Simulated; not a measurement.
# IrO6Ba2Sr, PBE: a self-consistent calculation at fixed positions

Program: an electronic-structure code (development build), plane waves with its own PAW datasets. The cell matches entry 4030607 of the Crystallography Open Database, at 0.975 times its volume per atom.

## Input

Lengths are in Å, energies in eV and positions fractional. Keys for the starting density, mixing and convergence are left out.

```yaml
crystal:
  lattice:
    - [5.97491, 0.0, 0.0]
    - [2.943999, 5.199272, 0.0]
    - [2.943999, 1.716202, 4.907855]
  atoms:
    - { symbol: Ir, position: [0.5, 0.5, 0.5] }
    - { symbol: O, position: [0.7222, 0.7222, 0.2747] }
    - { symbol: O, position: [0.2747, 0.7222, 0.7222] }
    - { symbol: O, position: [0.7222, 0.2747, 0.7222] }
    - { symbol: O, position: [0.2778, 0.2778, 0.7253] }
    - { symbol: O, position: [0.2778, 0.7253, 0.2778] }
    - { symbol: O, position: [0.7253, 0.2778, 0.2778] }
    - { symbol: Ba, position: [0.2505, 0.2505, 0.2505] }
    - { symbol: Ba, position: [0.7495, 0.7495, 0.7495] }
    - { symbol: Sr, position: [0.0, 0.0, 0.0] }
kpoints:
  mp_grid: { grid: [4, 4, 4], shift: [0.5, 0.5, 0.5] }
magnetization:
  spin_polarized: false
scf:
  occupations: { method: gaussian, width: 0.0134 }
  lower_state_search: "off"
hamiltonian:
  pseudopotentials: { kind: paw }
  xc: pbe
basis:
  ecutwfc: 420
```

## Result

- Free energy: -30788.5079 eV per cell, -3078.8508 eV per atom (its zero depends on the PAW datasets)
- Energy extrapolated to zero smearing: -30788.5060 eV per cell
- Valence electrons: 83
- k-points at the start of the run: 10
- Spin: not polarised

Electrons near each atom are the smooth valence density's integral over a sphere (radii in Å: Ir 1.40, O 0.95, Ba 1.40, Sr 1.40). The spheres may overlap, only waves up to 11 Å⁻¹ are summed, and the values aren't ionic charges.

| Atom | Electrons |
|---|---|
| Ir 1 | 17.34 |
| O 2 | 5.71 |
| O 3 | 5.71 |
| O 4 | 5.71 |
| O 5 | 5.71 |
| O 6 | 5.71 |
| O 7 | 5.71 |
| Ba 8 | 7.34 |
| Ba 9 | 7.34 |
| Sr 10 | 8.35 |

Long-wave Fourier components of the smooth valence density, as its integral over the cell times exp(-iG·r), in electrons:

| h k l | d, Å | Re | Im |
|---|---|---|---|
| 0 0 1 | 4.908 | -11.7 | 0.00 |
| 0 1 0 | 4.908 | -11.7 | 0.00 |
| 1 0 0 | 4.908 | -11.7 | 0.00 |
| 1 1 1 | 4.861 | -12.4 | 0.00 |
| 0 1 1 | 4.240 | 19.1 | 0.00 |
| 1 0 1 | 4.240 | 19.1 | 0.00 |
| 1 1 0 | 4.240 | 19.1 | 0.00 |
| 1 0 -1 | 3.009 | 13.1 | 0.00 |
| 0 1 -1 | 3.009 | 13.1 | 0.00 |
| 1 -1 0 | 3.009 | 13.1 | 0.00 |
| 1 1 2 | 2.987 | 13.2 | 0.00 |
| 1 2 1 | 2.987 | 13.2 | 0.00 |
| 2 1 1 | 2.987 | 13.2 | 0.00 |
| 1 1 -1 | 2.565 | -2.99 | 0.00 |

This state isn't known to be the ground state.
